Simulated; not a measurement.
# Na4O8Ga4, r2SCAN: a self-consistent calculation at fixed positions

Program: an electronic-structure code (development build), plane waves with its own PAW datasets. The cell is a slab in vacuum. It was generated, and needn't be a real material.

## Input

Lengths are in Å, energies in eV and positions fractional. Keys for the starting density, mixing and convergence are left out.

```yaml
crystal:
  lattice:
    - [7.301245, 0.0, 0.0]
    - [0.107955, 5.266066, 0.0]
    - [0.0, 0.0, 21.07242335]
  atoms:
    - { symbol: Na, position: [0.846142, 0.035953, 0.58761333] }
    - { symbol: Na, position: [0.164799, 0.505074, 0.55029493] }
    - { symbol: Na, position: [0.379721, 0.524762, 0.4218071] }
    - { symbol: Na, position: [0.622618, 0.026449, 0.4487225] }
    - { symbol: O, position: [0.143131, 0.069186, 0.5378023] }
    - { symbol: O, position: [0.816142, 0.591906, 0.59369627] }
    - { symbol: O, position: [0.706193, 0.612741, 0.48305506] }
    - { symbol: O, position: [0.331224, 0.082971, 0.40337079] }
    - { symbol: O, position: [0.934144, 0.177141, 0.43654339] }
    - { symbol: O, position: [0.084296, 0.654321, 0.46401582] }
    - { symbol: O, position: [0.438383, 0.677133, 0.57907356] }
    - { symbol: O, position: [0.571298, 0.132905, 0.55707026] }
    - { symbol: Ga, position: [0.150285, 0.020645, 0.45825807] }
    - { symbol: Ga, position: [0.861348, 0.499701, 0.42905622] }
    - { symbol: Ga, position: [0.646163, 0.520012, 0.56089087] }
    - { symbol: Ga, position: [0.398045, 0.042223, 0.59662921] }
kpoints:
  mp_grid: { grid: [3, 4, 1], shift: [0.5, 0.0, 0.0] }
magnetization:
  spin_polarized: false
scf:
  occupations: { method: fermi_dirac, width: 0.0463 }
  lower_state_search: "off"
hamiltonian:
  pseudopotentials: { kind: paw }
  xc: r2scan
efield:
  axis: 3
  dipole_correction: true
basis:
  ecutwfc: 500
```

## Result

- Free energy: -25662.7936 eV per cell, -1603.9246 eV per atom (its zero depends on the PAW datasets)
- Energy extrapolated to zero smearing: -25662.7917 eV per cell
- Valence electrons: 136
- k-points at the start of the run: 7
- Spin: not polarised

Electrons near each atom are the smooth valence density's integral over a sphere (radii in Å: Na 1.40, O 0.95, Ga 1.40). The spheres may overlap, only waves up to 11 Å⁻¹ are summed, and the values aren't ionic charges.

| Atom | Electrons |
|---|---|
| Na 1 | 8.36 |
| Na 2 | 8.52 |
| Na 3 | 8.23 |
| Na 4 | 8.35 |
| O 5 | 5.72 |
| O 6 | 5.96 |
| O 7 | 5.85 |
| O 8 | 5.63 |
| O 9 | 5.76 |
| O 10 | 5.67 |
| O 11 | 5.74 |
| O 12 | 5.86 |
| Ga 13 | 13.66 |
| Ga 14 | 13.17 |
| Ga 15 | 14.90 |
| Ga 16 | 12.99 |

Long-wave Fourier components of the smooth valence density, as its integral over the cell times exp(-iG·r), in electrons:

| h k l | d, Å | Re | Im |
|---|---|---|---|
| 0 0 1 | 21.072 | -123 | 5.61 |
| 0 0 2 | 10.536 | 87.3 | -8.23 |
| 1 0 0 | 7.300 | -3.70 | 2.46 |
| 0 0 3 | 7.024 | -40.1 | 6.29 |
| 1 0 1 | 6.898 | -2.45 | -10.6 |
| 1 0 -1 | 6.898 | 6.26 | 5.91 |
| 1 0 2 | 6.000 | 9.61 | 16.4 |
| 1 0 -2 | 6.000 | -4.21 | -12.8 |
| 0 0 4 | 5.268 | -5.90 | -0.25 |
| 0 1 0 | 5.266 | 0.97 | -2.39 |
| 0 1 1 | 5.109 | -2.84 | 4.14 |
| 0 1 -1 | 5.109 | 2.62 | -0.54 |
| 1 0 3 | 5.061 | -14.8 | -18.4 |
| 1 0 -3 | 5.061 | -1.48 | 17.2 |

This state isn't known to be the ground state.
